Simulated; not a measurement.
# BiNaF6, r2SCAN: a self-consistent calculation at fixed positions

Program: an electronic-structure code (development build), plane waves with its own PAW datasets. The cell is strained, with displaced atoms. It was generated, and needn't be a real material. It carries a charge of -1 e.

## Input

Lengths are in Å, energies in eV and positions fractional. Keys for the starting density, mixing and convergence are left out.

```yaml
crystal:
  lattice:
    - [5.659134, -0.000384, 0.010348]
    - [-2.8299, 4.748915, -0.061153]
    - [0.009785, -3.225549, 5.240251]
  atoms:
    - { symbol: Bi, position: [0.000301, 0.039308, 0.995932] }
    - { symbol: Na, position: [0.536677, 0.01865, 0.518331] }
    - { symbol: F, position: [0.364322, 0.135596, 0.2131] }
    - { symbol: F, position: [0.002532, 0.460563, 0.254074] }
    - { symbol: F, position: [0.852968, 0.830514, 0.261811] }
    - { symbol: F, position: [0.592765, 0.734202, 0.718798] }
    - { symbol: F, position: [0.958191, 0.546005, 0.79328] }
    - { symbol: F, position: [0.179562, 0.110909, 0.74346] }
kpoints:
  mp_grid: { grid: [4, 5, 4], shift: [0.5, 0.0, 0.0] }
magnetization:
  spin_polarized: false
scf:
  occupations: { method: fermi_dirac }
  lower_state_search: "off"
hamiltonian:
  pseudopotentials: { kind: paw }
  xc: r2scan
total_charge: -1
basis:
  ecutwfc: 500
```

## Result

- Free energy: -18756.0322 eV per cell, -2344.5040 eV per atom (its zero depends on the PAW datasets)
- Energy extrapolated to zero smearing: -18755.9782 eV per cell
- Valence electrons: 67
- k-points at the start of the run: 40
- Spin: not polarised

Electrons near each atom are the smooth valence density's integral over a sphere (radii in Å: Bi 1.40, Na 1.40, F 0.96). The spheres may overlap, only waves up to 11 Å⁻¹ are summed, and the values aren't ionic charges.

| Atom | Electrons |
|---|---|
| Bi 1 | 12.92 |
| Na 2 | 8.17 |
| F 3 | 6.71 |
| F 4 | 6.68 |
| F 5 | 6.65 |
| F 6 | 6.71 |
| F 7 | 6.70 |
| F 8 | 6.78 |

Long-wave Fourier components of the smooth valence density, as the integral over the cell of the density times exp(-iG·r), in electrons:

| h k l | d, Å | Re | Im |
|---|---|---|---|
| 0 0 1 | 5.202 | 4.69 | 0.96 |
| 1 0 0 | 4.630 | 13.1 | 1.38 |
| 1 -1 0 | 4.622 | 8.29 | -3.29 |
| 0 1 -1 | 4.572 | 6.50 | -2.12 |
| 1 -1 1 | 4.154 | 9.93 | 1.20 |
| 1 0 -1 | 4.142 | 17.5 | 0.07 |
| 0 1 0 | 4.015 | 16.0 | -0.02 |
| 0 1 -2 | 3.049 | 16.0 | 0.22 |
| 1 0 1 | 3.030 | 16.0 | -5.71 |
| 1 -1 -1 | 3.021 | 15.8 | -4.05 |
| 2 -1 0 | 2.830 | -1.28 | -2.95 |
| 1 -2 1 | 2.763 | 1.53 | 5.74 |
| 1 1 -1 | 2.762 | -1.72 | -6.13 |
| 1 -1 2 | 2.645 | -3.58 | 5.14 |

This state isn't known to be the ground state.
